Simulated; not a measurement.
# Ru, r2SCAN: a self-consistent calculation at fixed positions

Program: an electronic-structure code (development build), plane waves with its own PAW datasets. The system is an isolated atom, molecule or cluster in a periodic box.

## Input

Lengths are in Å, energies in eV and positions fractional. Keys for the starting density, mixing and convergence are left out.

```yaml
crystal:
  lattice:
    - [11.105885, 0.0, 0.0]
    - [0.0, 10.372042, 0.0]
    - [0.0, 0.0, 9.44713]
  atoms:
    - { symbol: Ru, position: [0.090161, 0.232369, 0.088225] }
kpoints:
  mp_grid: { grid: [1, 1, 1], shift: [0.0, 0.0, 0.0] }
magnetization:
  spin_polarized: false
scf:
  occupations: { method: fermi_dirac }
  lower_state_search: "off"
hamiltonian:
  pseudopotentials: { kind: paw }
  xc: r2scan
basis:
  ecutwfc: 500
```

## Result

- Free energy: -5881.6907 eV per cell, -5881.6907 eV per atom (its zero depends on the PAW datasets)
- Energy extrapolated to zero smearing: -5881.3807 eV per cell
- Valence electrons: 16
- k-points at the start of the run: 1
- Spin: not polarised

Electrons near each atom are the smooth valence density's integral over a sphere (radii in Å: Ru 1.40). The spheres may overlap, only waves up to 11 Å⁻¹ are summed, and the values aren't ionic charges.

| Atom | Electrons |
|---|---|
| Ru 1 | 14.65 |

Long-wave Fourier components of the smooth valence density, as its integral over the cell times exp(-iG·r), in electrons:

| h k l | d, Å | Re | Im |
|---|---|---|---|
| 1 0 0 | 11.106 | 12.9 | -8.23 |
| 0 1 0 | 10.372 | 1.69 | -15.2 |
| 0 0 1 | 9.447 | 12.8 | -7.94 |
| 1 1 0 | 7.580 | -6.45 | -13.1 |
| 1 -1 0 | 7.580 | 9.17 | 11.4 |
| 1 0 1 | 7.196 | 6.31 | -13.1 |
| 1 0 -1 | 7.196 | 14.5 | -0.18 |
| 0 1 1 | 6.984 | -6.19 | -13.0 |
| 0 1 -1 | 6.984 | 8.89 | -11.3 |
| 1 1 1 | 5.912 | -11.7 | -7.38 |
| 1 1 -1 | 5.912 | 1.37 | -13.8 |
| 1 -1 1 | 5.912 | 13.1 | 4.61 |
| 1 -1 -1 | 5.912 | 1.70 | 13.8 |
| 2 0 0 | 5.553 | 5.78 | -12.3 |

A later search on this cell and these settings reached a state 31 meV per atom lower, so the state above isn't the ground state.
